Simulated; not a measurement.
# F10Li4Cr2, a composed functional: a self-consistent calculation at fixed positions

Program: an electronic-structure code (development build), plane waves with its own PAW datasets. The cell is a slab in vacuum. It was generated, and needn't be a real material.

## Input

Lengths are in Å, energies in eV and positions fractional. Keys for the starting density, mixing and convergence are left out.

```yaml
crystal:
  lattice:
    - [7.721343, 0.0, 0.0]
    - [3.812047, -8.246629, 0.0]
    - [0.0, 0.0, 13.048071]
  atoms:
    - { symbol: F, position: [0.774851, 0.490169, 0.109832] }
    - { symbol: F, position: [0.740132, 0.024281, 0.127991] }
    - { symbol: F, position: [0.998587, 0.164007, 0.169349] }
    - { symbol: F, position: [0.420874, 0.950919, 0.106666] }
    - { symbol: F, position: [0.511365, 0.358019, 0.070241] }
    - { symbol: F, position: [0.088552, 0.572329, 0.129127] }
    - { symbol: Li, position: [0.174949, 0.081974, 0.047771] }
    - { symbol: Li, position: [0.554044, 0.709727, 0.086526] }
    - { symbol: Li, position: [0.343202, 0.440306, 0.193151] }
    - { symbol: Li, position: [0.968319, 0.80539, 0.15308] }
    - { symbol: Cr, position: [0.76255, 0.26136, 0.120349] }
    - { symbol: Cr, position: [0.977312, 0.527432, 0.013388] }
    - { symbol: F, position: [0.094173, 0.861808, 0.028652] }
    - { symbol: F, position: [0.809594, 0.735953, 0.014628] }
    - { symbol: F, position: [0.415815, 0.659598, 0.200801] }
    - { symbol: F, position: [0.14498, 0.310851, 0.015045] }
kpoints:
  mp_grid: { grid: [3, 3, 1], shift: [0.5, 0.0, 0.0] }
magnetization:
  spin_polarized: false
scf:
  occupations: { method: cold, width: 0.2048 }
  lower_state_search: "off"
hamiltonian:
  pseudopotentials: { kind: paw }
  xc: { exchange: { pbe: 0.81, slater: 0.19 }, correlation: pbesol }
basis:
  ecutwfc: 420
```

## Result

- Free energy: -15604.3396 eV per cell, -975.2712 eV per atom (its zero depends on the PAW datasets)
- Energy extrapolated to zero smearing: -15604.2808 eV per cell
- Valence electrons: 110
- k-points at the start of the run: 5
- Spin: not polarised

Electrons near each atom are the smooth valence density's integral over a sphere (radii in Å: F 0.96, Li 1.40, Cr 1.40). The spheres may overlap, only waves up to 11 Å⁻¹ are summed, and the values aren't ionic charges.

| Atom | Electrons |
|---|---|
| F 1 | 6.64 |
| F 2 | 6.57 |
| F 3 | 6.68 |
| F 4 | 6.62 |
| F 5 | 6.66 |
| F 6 | 6.71 |
| Li 7 | 2.97 |
| Li 8 | 2.92 |
| Li 9 | 2.66 |
| Li 10 | 2.84 |
| Cr 11 | 13.53 |
| Cr 12 | 13.92 |
| F 13 | 6.59 |
| F 14 | 6.67 |
| F 15 | 6.61 |
| F 16 | 6.68 |

Long-wave Fourier components of the smooth valence density, as its integral over the cell times exp(-iG·r), in electrons:

| h k l | d, Å | Re | Im |
|---|---|---|---|
| 0 0 1 | 13.048 | 84.0 | -54.8 |
| 0 1 0 | 8.247 | -15.8 | -3.55 |
| 1 0 0 | 7.009 | 19.6 | 11.9 |
| 1 1 0 | 6.977 | 0.14 | -2.92 |
| 0 1 1 | 6.971 | -17.7 | 1.85 |
| 0 1 -1 | 6.971 | -8.38 | -6.87 |
| 0 0 2 | 6.524 | 30.4 | -68.6 |
| 1 0 1 | 6.174 | 27.4 | 8.89 |
| 1 0 -1 | 6.174 | 12.2 | 11.2 |
| 1 1 1 | 6.153 | -11.3 | -13.9 |
| 1 1 -1 | 6.153 | -4.82 | 12.4 |
| 0 1 2 | 5.117 | -17.3 | 5.77 |
| 0 1 -2 | 5.117 | -0.09 | -2.14 |
| 1 0 2 | 4.775 | 32.1 | -0.49 |

This state isn't known to be the ground state.
